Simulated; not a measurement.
# Cd4S4Se, a composed functional: a self-consistent calculation at fixed positions

Program: an electronic-structure code (development build), plane waves with its own PAW datasets. The cell is a crystal's, with a point defect. It was generated, and needn't be a real material.

## Input

Lengths are in Å, energies in eV and positions fractional. Keys for the starting density, mixing and convergence are left out.

```yaml
crystal:
  lattice:
    - [6.46109, 3.758717, 0.004098]
    - [-2.145106, 3.743838, 0.010276]
    - [-0.005015, 0.016368, 6.936826]
  atoms:
    - { symbol: Cd, position: [0.158921, 0.514832, 0.975402] }
    - { symbol: Cd, position: [0.640953, 0.996842, 0.97783] }
    - { symbol: Cd, position: [0.363525, 0.989826, 0.511133] }
    - { symbol: Cd, position: [0.828848, 0.451062, 0.50067] }
    - { symbol: S, position: [0.154557, 0.506409, 0.374211] }
    - { symbol: S, position: [0.668852, 0.971107, 0.378123] }
    - { symbol: S, position: [0.324255, 0.95248, 0.86871] }
    - { symbol: S, position: [0.884298, 0.524838, 0.912413] }
    - { symbol: Se, position: [0.061505, 0.056173, 0.735739] }
kpoints:
  mp_grid: { grid: [3, 4, 3], shift: [0.0, 0.0, 0.5] }
magnetization:
  spin_polarized: false
scf:
  occupations: { method: fermi_dirac }
  lower_state_search: "off"
hamiltonian:
  pseudopotentials: { kind: paw }
  xc: { exchange: r2scan, correlation: pbesol }
basis:
  ecutwfc: 500
```

## Result

- Free energy: -42226.3714 eV per cell, -4691.8190 eV per atom (its zero depends on the PAW datasets)
- Energy extrapolated to zero smearing: -42226.3382 eV per cell
- Valence electrons: 120
- k-points at the start of the run: 19
- Spin: not polarised

Electrons near each atom are the smooth valence density's integral over a sphere (radii in Å: Cd 1.40, S 1.32, Se 1.40). The spheres may overlap, only waves up to 11 Å⁻¹ are summed, and the values aren't ionic charges.

| Atom | Electrons |
|---|---|
| Cd 1 | 19.07 |
| Cd 2 | 18.57 |
| Cd 3 | 18.67 |
| Cd 4 | 18.58 |
| S 5 | 5.25 |
| S 6 | 5.34 |
| S 7 | 5.61 |
| S 8 | 5.55 |
| Se 9 | 15.24 |

Long-wave Fourier components of the smooth valence density, as its integral over the cell times exp(-iG·r), in electrons:

| h k l | d, Å | Re | Im |
|---|---|---|---|
| 1 0 0 | 7.475 | 10.9 | -5.51 |
| 0 0 1 | 6.937 | -1.20 | 20.4 |
| 1 0 1 | 5.087 | 9.40 | 8.88 |
| 1 0 -1 | 5.082 | -6.13 | -14.8 |
| 0 1 0 | 4.315 | 12.8 | -3.74 |
| 1 1 0 | 3.748 | -27.7 | -9.88 |
| 2 0 0 | 3.737 | -15.9 | -9.64 |
| 1 -1 0 | 3.726 | -36.0 | 3.12 |
| 0 1 1 | 3.672 | 1.04 | 19.1 |
| 0 1 -1 | 3.656 | -5.64 | -6.57 |
| 0 0 2 | 3.468 | 46.8 | 17.1 |
| 1 1 1 | 3.304 | 6.64 | 48.5 |
| 2 0 1 | 3.292 | 5.13 | -35.9 |
| 1 1 -1 | 3.291 | -16.8 | 35.9 |

This state isn't known to be the ground state.
